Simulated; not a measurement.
# F6CrHg, a composed functional +U: a self-consistent calculation at fixed positions

Program: an electronic-structure code (development build), plane waves with its own PAW datasets. The cell is a slab in vacuum. It was generated, and needn't be a real material.

## Input

Lengths are in Å, energies in eV and positions fractional. Keys for the starting density, mixing and convergence are left out.

```yaml
crystal:
  lattice:
    - [5.136847, 0.0, 0.0]
    - [-0.163665, -5.547829, 0.0]
    - [0.0, 0.0, 19.83272469]
  atoms:
    - { symbol: F, position: [0.001884, 0.580886, 0.50512609] }
    - { symbol: F, position: [0.530407, 0.447583, 0.57072201] }
    - { symbol: F, position: [0.490558, 0.65736, 0.45181726] }
    - { symbol: F, position: [0.361406, 0.880678, 0.57141542] }
    - { symbol: F, position: [0.829595, 0.010134, 0.50941555] }
    - { symbol: F, position: [0.336249, 0.154752, 0.42858458] }
    - { symbol: Cr, position: [0.704764, 0.72994, 0.53649999] }
    - { symbol: Hg, position: [0.141248, 0.217659, 0.53080143] }
kpoints:
  mp_grid: { grid: [4, 3, 1], shift: [0.5, 0.0, 0.0] }
magnetization:
  spin_polarized: true
scf:
  occupations: { method: fermi_dirac }
hamiltonian:
  pseudopotentials: { kind: paw }
  xc: { exchange: r2scan, correlation: pbe }
  hubbard: { projectors: atomic, sites: [{ species: Cr, l: d, u_eff: 1.56 }] }
efield:
  axis: 3
  dipole_correction: true
basis:
  ecutwfc: 500
```

## Result

- Free energy: -22061.7688 eV per cell, -2757.7211 eV per atom (its zero depends on the PAW datasets)
- Energy extrapolated to zero smearing: -22061.7204 eV per cell
- Valence electrons: 76
- k-points at the start of the run: 6
- Spin: collinear
- Total spin moment of the cell: about 2.0 μB

Electrons near each atom are the smooth valence density's integral over a sphere (radii in Å: F 0.96, Cr 1.40, Hg 1.40). The spheres may overlap, only waves up to 11 Å⁻¹ are summed, and the values aren't ionic charges. The spin moments are the program's own, from other spheres that don't overlap.

| Atom | Electrons | Spin moment, μB |
|---|---|---|
| F 1 | 6.74 | -0.01 |
| F 2 | 6.73 | -0.01 |
| F 3 | 6.57 | -0.28 |
| F 4 | 6.70 | -0.02 |
| F 5 | 6.86 | 0.02 |
| F 6 | 6.44 | -0.60 |
| Cr 7 | 13.96 | 2.23 |
| Hg 8 | 18.41 | -0.01 |

Eigenvalues of the Hubbard occupation matrices (spin up; spin down):

- Cr 7 3d: 0.37 0.43 0.92 0.94 0.96; 0.12 0.15 0.19 0.24 0.36

Long-wave Fourier components of the smooth valence density, as its integral over the cell times exp(-iG·r), in electrons:

| h k l | d, Å | Re | Im |
|---|---|---|---|
| 0 0 1 | 19.833 | -72.2 | 8.35 |
| 0 0 2 | 9.916 | 61.6 | -15.5 |
| 0 0 3 | 6.611 | -46.3 | 20.6 |
| 0 1 0 | 5.548 | 1.32 | 0.43 |
| 0 1 1 | 5.343 | -2.45 | -1.12 |
| 0 1 -1 | 5.343 | 0.05 | 0.07 |
| 1 0 0 | 5.135 | -3.89 | -5.89 |
| 1 0 1 | 4.971 | 1.16 | 5.26 |
| 1 0 -1 | 4.971 | 3.47 | 4.59 |
| 0 0 4 | 4.958 | 29.4 | -23.3 |
| 0 1 2 | 4.842 | 2.85 | 1.61 |
| 0 1 -2 | 4.842 | -1.08 | -0.11 |
| 1 0 2 | 4.560 | 4.12 | -3.36 |
| 1 0 -2 | 4.560 | -0.13 | -1.24 |

This state isn't known to be the ground state.
